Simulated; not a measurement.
# PbNiF5Te, r2SCAN: a self-consistent calculation at fixed positions

Program: an electronic-structure code (development build), plane waves with its own PAW datasets. The cell is a crystal's, with a point defect. It was generated, and needn't be a real material.

## Input

Lengths are in Å, energies in eV and positions fractional. Keys for the starting density, mixing and convergence are left out.

```yaml
crystal:
  lattice:
    - [2.853632, 4.972019, 0.016011]
    - [-2.856774, 4.973833, 0.014317]
    - [0.002565, -3.299597, 5.119332]
  atoms:
    - { symbol: Pb, position: [0.466856, 0.514556, 0.506926] }
    - { symbol: Ni, position: [0.968387, 0.023849, 0.992738] }
    - { symbol: F, position: [0.24495, 0.601803, 0.728489] }
    - { symbol: F, position: [0.855879, 0.268655, 0.740293] }
    - { symbol: F, position: [0.573148, 0.903805, 0.742294] }
    - { symbol: F, position: [0.775827, 0.392006, 0.241768] }
    - { symbol: Te, position: [0.064766, 0.755503, 0.247474] }
    - { symbol: F, position: [0.355471, 0.11672, 0.250354] }
kpoints:
  mp_grid: { grid: [4, 4, 4], shift: [0.5, 0.0, 0.0] }
magnetization:
  spin_polarized: false
scf:
  occupations: { method: gaussian, width: 0.0135 }
  lower_state_search: "off"
hamiltonian:
  pseudopotentials: { kind: paw }
  xc: r2scan
total_charge: 1
basis:
  ecutwfc: 500
```

## Result

- Free energy: -28807.6471 eV per cell, -3600.9559 eV per atom (its zero depends on the PAW datasets)
- Energy extrapolated to zero smearing: -28807.6470 eV per cell
- Valence electrons: 82
- k-points at the start of the run: 32
- Spin: not polarised

Electrons near each atom are the smooth valence density's integral over a sphere (radii in Å: Pb 1.40, Ni 1.38, F 0.96, Te 1.40). The spheres may overlap, only waves up to 11 Å⁻¹ are summed, and the values aren't ionic charges.

| Atom | Electrons |
|---|---|
| Pb 1 | 12.18 |
| Ni 2 | 16.98 |
| F 3 | 6.69 |
| F 4 | 6.63 |
| F 5 | 6.61 |
| F 6 | 6.59 |
| Te 7 | 14.06 |
| F 8 | 6.61 |

Long-wave Fourier components of the smooth valence density, as its integral over the cell times exp(-iG·r), in electrons:

| h k l | d, Å | Re | Im |
|---|---|---|---|
| 0 0 1 | 5.129 | 4.15 | -5.17 |
| 1 1 -1 | 4.723 | 0.69 | -1.66 |
| 0 1 0 | 4.719 | 4.81 | 3.70 |
| 1 0 0 | 4.718 | 12.0 | -1.28 |
| 1 1 0 | 4.188 | 28.1 | 5.70 |
| 0 1 -1 | 4.160 | 22.0 | -2.97 |
| 1 0 -1 | 4.157 | 29.0 | 14.7 |
| 1 0 1 | 3.043 | 16.6 | -2.33 |
| 0 1 1 | 3.042 | 22.4 | -3.35 |
| 1 1 -2 | 3.034 | 17.6 | -0.27 |
| 1 2 -1 | 2.868 | 3.34 | -5.06 |
| 2 1 -1 | 2.866 | 2.31 | 5.44 |
| 1 -1 0 | 2.855 | 1.81 | 1.12 |
| 1 1 1 | 2.624 | 8.42 | 0.47 |

This state isn't known to be the ground state.
